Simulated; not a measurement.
# Au3In2Ce2, PBE: a self-consistent calculation at fixed positions

Program: an electronic-structure code (development build), plane waves with its own PAW datasets. The cell is a crystal's, with a point defect. It was generated, and needn't be a real material.

## Input

Lengths are in Å, energies in eV and positions fractional. Keys for the starting density, mixing and convergence are left out.

```yaml
crystal:
  lattice:
    - [-3.741968, 7.180413, 3.542021]
    - [3.75219, 0.00077, 3.550704]
    - [3.699887, 3.542629, 0.053074]
  atoms:
    - { symbol: Au, position: [0.639214, 0.79407, 0.277999] }
    - { symbol: Au, position: [0.383853, 0.109713, 0.718229] }
    - { symbol: Au, position: [0.89483, 0.619884, 0.71206] }
    - { symbol: In, position: [0.001734, 0.934457, 0.063932] }
    - { symbol: In, position: [0.48363, 0.494699, 0.037477] }
    - { symbol: Ce, position: [0.244377, 0.759302, 0.508839] }
    - { symbol: Ce, position: [0.73591, 0.184356, 0.563606] }
kpoints:
  mp_grid: { grid: [2, 4, 5], shift: [0.5, 0.5, 0.5] }
magnetization:
  spin_polarized: false
scf:
  occupations: { method: fermi_dirac }
  lower_state_search: "off"
hamiltonian:
  pseudopotentials: { kind: paw }
  xc: pbe
basis:
  ecutwfc: 420
```

## Result

- Free energy: -63798.4012 eV per cell, -9114.0573 eV per atom (its zero depends on the PAW datasets)
- Energy extrapolated to zero smearing: -63798.1254 eV per cell
- Valence electrons: 107
- k-points at the start of the run: 20
- Spin: not polarised

Electrons near each atom are the smooth valence density's integral over a sphere (radii in Å: Au 1.40, In 1.40, Ce 1.40). The spheres may overlap, only waves up to 11 Å⁻¹ are summed, and the values aren't ionic charges.

| Atom | Electrons |
|---|---|
| Au 1 | 17.86 |
| Au 2 | 17.88 |
| Au 3 | 17.87 |
| In 4 | 11.43 |
| In 5 | 11.44 |
| Ce 6 | 9.28 |
| Ce 7 | 9.32 |

Long-wave Fourier components of the smooth valence density, as its integral over the cell times exp(-iG·r), in electrons:

| h k l | d, Å | Re | Im |
|---|---|---|---|
| 1 0 0 | 8.346 | -11.1 | 11.3 |
| 0 1 1 | 4.458 | 12.5 | -4.27 |
| 0 1 0 | 4.279 | 7.22 | 19.1 |
| 1 0 1 | 4.275 | 10.3 | 5.49 |
| 1 1 1 | 4.181 | 7.24 | -15.6 |
| 1 -1 0 | 4.177 | 8.39 | -18.6 |
| 2 0 0 | 4.173 | 7.71 | 14.3 |
| 0 0 1 | 4.099 | -4.13 | 11.2 |
| 1 -1 -1 | 3.723 | -8.50 | 19.6 |
| 2 0 1 | 3.566 | -11.3 | -1.37 |
| 1 1 0 | 3.521 | -11.5 | 2.44 |
| 2 -1 0 | 3.357 | -16.2 | -6.55 |
| 2 1 1 | 3.283 | -7.51 | -11.9 |
| 1 0 -1 | 3.279 | -7.49 | -9.29 |

This state isn't known to be the ground state.
